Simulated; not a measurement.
# SmTaPt4, PBE +U: a self-consistent calculation at fixed positions

Program: an electronic-structure code (development build), plane waves with its own PAW datasets. The cell is a crystal's, with a point defect. It was generated, and needn't be a real material.

## Input

Lengths are in Å, energies in eV and positions fractional. Keys for the starting density, mixing and convergence are left out.

```yaml
crystal:
  lattice:
    - [-0.017264, 5.058593, 0.01427]
    - [4.451874, -2.544455, -0.02142]
    - [0.016129, -0.014147, -4.979515]
  atoms:
    - { symbol: Sm, position: [0.274166, 0.082887, 0.746046] }
    - { symbol: Ta, position: [0.791136, 0.023439, 0.207277] }
    - { symbol: Pt, position: [0.953859, 0.335552, 0.771061] }
    - { symbol: Pt, position: [0.166062, 0.676737, 0.220767] }
    - { symbol: Pt, position: [0.463295, 0.309627, 0.22165] }
    - { symbol: Pt, position: [0.559777, 0.696979, 0.695956] }
kpoints:
  mp_grid: { grid: [4, 4, 4], shift: [0.0, 0.5, 0.0] }
magnetization:
  spin_polarized: true
scf:
  occupations: { method: fermi_dirac }
hamiltonian:
  pseudopotentials: { kind: paw }
  xc: pbe
  hubbard:
    projectors: all-electron-ortho-atomic
    sites: [{ species: Sm, l: f, u_eff: 6.25 }]
basis:
  ecutwfc: 420
```

## Result

- Free energy: -68270.1782 eV per cell, -11378.3630 eV per atom (its zero depends on the PAW datasets)
- Energy extrapolated to zero smearing: -68270.1213 eV per cell
- Valence electrons: 101
- k-points at the start of the run: 32
- Spin: collinear
- Total spin moment of the cell: about 5.1 μB

Electrons near each atom are the smooth valence density's integral over a sphere (radii in Å: Sm 1.40, Ta 1.40, Pt 1.40). The spheres may overlap, only waves up to 11 Å⁻¹ are summed, and the values aren't ionic charges. The spin moments are the program's own, from other spheres that don't overlap.

| Atom | Electrons | Spin moment, μB |
|---|---|---|
| Sm 1 | 14.02 | 4.95 |
| Ta 2 | 11.01 | 0.00 |
| Pt 3 | 17.16 | -0.02 |
| Pt 4 | 16.95 | -0.01 |
| Pt 5 | 17.07 | -0.02 |
| Pt 6 | 17.01 | -0.01 |

Eigenvalues of the Hubbard occupation matrices (spin up; spin down):

- Sm 1 4f: 0.03 0.04 1.00 1.00 1.00 1.00 1.00; 0.01 0.01 0.01 0.01 0.01 0.01 0.01

Long-wave Fourier components of the smooth valence density, as its integral over the cell times exp(-iG·r), in electrons:

| h k l | d, Å | Re | Im |
|---|---|---|---|
| 0 0 1 | 4.979 | 4.67 | 2.39 |
| 0 1 0 | 4.443 | -4.11 | -6.44 |
| 1 -1 0 | 4.409 | -2.07 | 5.98 |
| 1 0 0 | 4.383 | -5.67 | -8.82 |
| 0 1 1 | 3.326 | 3.25 | -4.19 |
| 1 -1 -1 | 3.314 | 6.52 | -8.00 |
| 0 1 -1 | 3.305 | -2.32 | -6.37 |
| 1 0 -1 | 3.293 | 8.84 | -4.41 |
| 1 -1 1 | 3.288 | -15.6 | 4.63 |
| 1 0 1 | 3.287 | 0.59 | 1.86 |
| 1 -2 0 | 2.564 | 16.7 | -0.07 |
| 1 1 0 | 2.549 | 1.17 | -2.27 |
| 2 -1 0 | 2.529 | -39.5 | 13.6 |
| 0 0 2 | 2.490 | -43.2 | -12.4 |

This state isn't known to be the ground state. An open f shell has many self-consistent states, and a run often ends in a higher one.
